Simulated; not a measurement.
# ErP, r2SCAN: a self-consistent calculation at fixed positions

Program: an electronic-structure code (development build), plane waves with its own PAW datasets. The cell is a known structure type with other elements put in, then strained and with its atoms displaced. It was generated, and needn't be a real material.

## Input

Lengths are in Å, energies in eV and positions fractional. Keys for the starting density, mixing and convergence are left out.

```yaml
crystal:
  lattice:
    - [0.006939, 2.79033, 2.825506]
    - [2.82215, 0.002127, 2.830318]
    - [2.812922, 2.785914, 0.011355]
  atoms:
    - { symbol: Er, position: [0.038408, 0.068642, 0.891402] }
    - { symbol: P, position: [0.416301, 0.664579, 0.467886] }
kpoints:
  mp_grid: { grid: [6, 6, 6], shift: [0.0, 0.0, 0.0] }
magnetization:
  spin_polarized: true
scf:
  occupations: { method: fermi_dirac, width: 0.0392 }
hamiltonian:
  pseudopotentials: { kind: paw }
  xc: r2scan
basis:
  ecutwfc: 500
```

## Result

- Free energy: -12861.5617 eV per cell, -6430.7809 eV per atom (its zero depends on the PAW datasets)
- Energy extrapolated to zero smearing: -12861.5617 eV per cell
- Valence electrons: 27
- k-points at the start of the run: 112
- Spin: collinear
- Total spin moment of the cell: about 3.0 μB

Electrons near each atom are the smooth valence density's integral over a sphere (radii in Å: Er 1.40, P 1.39). The spheres may overlap, only waves up to 11 Å⁻¹ are summed, and the values aren't ionic charges. The spin moments are the program's own, from other spheres that don't overlap.

| Atom | Electrons | Spin moment, μB |
|---|---|---|
| Er 1 | 19.97 | 2.95 |
| P 2 | 4.84 | -0.01 |

Long-wave Fourier components of the smooth valence density, as the integral over the cell of the density times exp(-iG·r), in electrons:

| h k l | d, Å | Re | Im |
|---|---|---|---|
| 1 1 1 | 3.250 | 13.0 | 0.83 |
| 0 1 0 | 3.247 | 12.6 | -4.38 |
| 1 0 0 | 3.239 | 12.7 | -4.76 |
| 0 0 1 | 3.232 | 9.52 | 9.09 |
| 1 1 0 | 2.822 | 12.2 | -9.39 |
| 0 1 1 | 2.814 | 14.3 | 2.17 |
| 1 0 1 | 2.787 | 13.5 | 6.90 |
| 1 2 1 | 1.998 | 9.21 | -4.39 |
| 1 0 -1 | 1.987 | 6.28 | -7.87 |
| 2 1 1 | 1.985 | 10.0 | -2.24 |
| 1 -1 0 | 1.981 | 9.77 | 2.14 |
| 0 1 -1 | 1.981 | 4.50 | -9.23 |
| 1 1 2 | 1.979 | 7.88 | 6.30 |
| 2 2 1 | 1.703 | 6.54 | -5.09 |

This state isn't known to be the ground state. An open f shell has many self-consistent states, and a run often ends in a higher one.
